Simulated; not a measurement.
# Pt4Tl2Lu4, r2SCAN: a self-consistent calculation at fixed positions

Program: an electronic-structure code (development build), plane waves with its own PAW datasets. The cell is a known structure type with other elements put in, then strained and with its atoms displaced. It was generated, and needn't be a real material.

## Input

Lengths are in Å, energies in eV and positions fractional. Keys for the starting density, mixing and convergence are left out.

```yaml
crystal:
  lattice:
    - [4.943217, 2.937426, -0.078042]
    - [4.930674, -2.915925, -0.059004]
    - [1.927054, 0.029657, -7.850173]
  atoms:
    - { symbol: Pt, position: [0.2867, 0.013018, 0.98604] }
    - { symbol: Pt, position: [0.988609, 0.715162, 0.515256] }
    - { symbol: Pt, position: [0.734132, 0.986634, 0.018573] }
    - { symbol: Pt, position: [0.991642, 0.29135, 0.487213] }
    - { symbol: Tl, position: [0.131469, 0.823339, 0.727978] }
    - { symbol: Tl, position: [0.86766, 0.138106, 0.262096] }
    - { symbol: Lu, position: [0.49396, 0.181985, 0.662203] }
    - { symbol: Lu, position: [0.761865, 0.491358, 0.863916] }
    - { symbol: Lu, position: [0.559212, 0.776639, 0.314683] }
    - { symbol: Lu, position: [0.195927, 0.473053, 0.174175] }
kpoints:
  mp_grid: { grid: [4, 4, 3], shift: [0.0, 0.5, 0.5] }
magnetization:
  spin_polarized: false
scf:
  occupations: { method: gaussian, width: 0.2425 }
  lower_state_search: "off"
hamiltonian:
  pseudopotentials: { kind: paw }
  xc: r2scan
basis:
  ecutwfc: 500
```

## Result

- Free energy: -132046.2136 eV per cell, -13204.6214 eV per atom (its zero depends on the PAW datasets)
- Energy extrapolated to zero smearing: -132046.1206 eV per cell
- Valence electrons: 198
- k-points at the start of the run: 24
- Spin: not polarised

Electrons near each atom are the smooth valence density's integral over a sphere (radii in Å: Pt 1.40, Tl 1.40, Lu 1.40). The spheres may overlap, only waves up to 11 Å⁻¹ are summed, and the values aren't ionic charges.

| Atom | Electrons |
|---|---|
| Pt 1 | 17.05 |
| Pt 2 | 17.30 |
| Pt 3 | 17.14 |
| Pt 4 | 17.20 |
| Tl 5 | 11.61 |
| Tl 6 | 11.61 |
| Lu 7 | 22.73 |
| Lu 8 | 22.70 |
| Lu 9 | 22.82 |
| Lu 10 | 22.79 |

Long-wave Fourier components of the smooth valence density, as its integral over the cell times exp(-iG·r), in electrons:

| h k l | d, Å | Re | Im |
|---|---|---|---|
| 0 0 1 | 7.823 | 2.02 | -4.99 |
| 1 0 0 | 4.997 | 6.22 | 10.3 |
| 0 1 0 | 4.986 | 3.88 | -1.59 |
| 1 1 0 | 4.778 | -25.9 | 0.67 |
| 1 1 1 | 4.629 | -0.86 | 2.28 |
| 1 0 1 | 4.501 | -20.2 | -3.85 |
| 0 1 1 | 4.467 | 19.7 | 3.02 |
| 0 1 -1 | 3.983 | -9.40 | -5.35 |
| 1 0 -1 | 3.971 | -2.65 | 5.45 |
| 0 0 2 | 3.911 | -1.13 | -2.06 |
| 1 1 -1 | 3.686 | 4.72 | -16.1 |
| 1 1 2 | 3.488 | 56.0 | 1.46 |
| 1 0 2 | 3.308 | -9.20 | 3.70 |
| 0 1 2 | 3.285 | -5.08 | -12.3 |

This state isn't known to be the ground state.
